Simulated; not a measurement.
# Nd2Au2Sn2, PBE: a self-consistent calculation at fixed positions

Program: an electronic-structure code (development build), plane waves with its own PAW datasets. The cell is a known structure type with other elements put in, then strained and with its atoms displaced. It was generated, and needn't be a real material.

## Input

Lengths are in Å, energies in eV and positions fractional. Keys for the starting density, mixing and convergence are left out.

```yaml
crystal:
  lattice:
    - [2.417843, 4.055045, -0.037031]
    - [-2.337301, 4.008544, -0.073444]
    - [0.057029, -0.099893, 7.180678]
  atoms:
    - { symbol: Nd, position: [0.97776, 0.001309, 0.001197] }
    - { symbol: Nd, position: [0.01456, 0.021629, 0.502151] }
    - { symbol: Au, position: [0.319305, 0.346853, 0.672541] }
    - { symbol: Au, position: [0.673756, 0.667912, 0.189662] }
    - { symbol: Sn, position: [0.316097, 0.342203, 0.260035] }
    - { symbol: Sn, position: [0.633601, 0.679724, 0.78814] }
kpoints:
  mp_grid: { grid: [4, 5, 3], shift: [0.5, 0.5, 0.0] }
magnetization:
  spin_polarized: false
scf:
  occupations: { method: fermi_dirac }
  lower_state_search: "off"
hamiltonian:
  pseudopotentials: { kind: paw }
  xc: pbe
basis:
  ecutwfc: 420
```

## Result

- Free energy: -53009.9848 eV per cell, -8834.9975 eV per atom (its zero depends on the PAW datasets)
- Energy extrapolated to zero smearing: -53009.3841 eV per cell
- Valence electrons: 94
- k-points at the start of the run: 30
- Spin: not polarised

Electrons near each atom are the smooth valence density's integral over a sphere (radii in Å: Nd 1.40, Au 1.40, Sn 1.40). The spheres may overlap, only waves up to 11 Å⁻¹ are summed, and the values aren't ionic charges.

| Atom | Electrons |
|---|---|
| Nd 1 | 11.64 |
| Nd 2 | 11.62 |
| Au 3 | 17.98 |
| Au 4 | 18.01 |
| Sn 5 | 12.45 |
| Sn 6 | 12.44 |

Long-wave Fourier components of the smooth valence density, as its integral over the cell times exp(-iG·r), in electrons:

| h k l | d, Å | Re | Im |
|---|---|---|---|
| 0 0 1 | 7.178 | 0.49 | -1.03 |
| 1 0 0 | 4.131 | -5.91 | -1.62 |
| 0 1 0 | 4.059 | -7.55 | 0.11 |
| 1 1 0 | 4.030 | -7.13 | -1.32 |
| 0 0 2 | 3.589 | -18.9 | -15.2 |
| 1 0 -1 | 3.581 | -7.43 | 15.7 |
| 1 0 1 | 3.580 | 5.57 | 12.7 |
| 0 1 -1 | 3.576 | -3.92 | 12.4 |
| 1 1 -1 | 3.557 | 4.47 | -11.7 |
| 0 1 1 | 3.492 | 5.04 | 13.4 |
| 1 1 1 | 3.473 | -4.29 | -6.75 |
| 0 1 -2 | 2.727 | 28.7 | -8.83 |
| 1 1 -2 | 2.718 | 21.1 | -5.59 |
| 1 0 -2 | 2.710 | 27.8 | -3.44 |

This state isn't known to be the ground state.
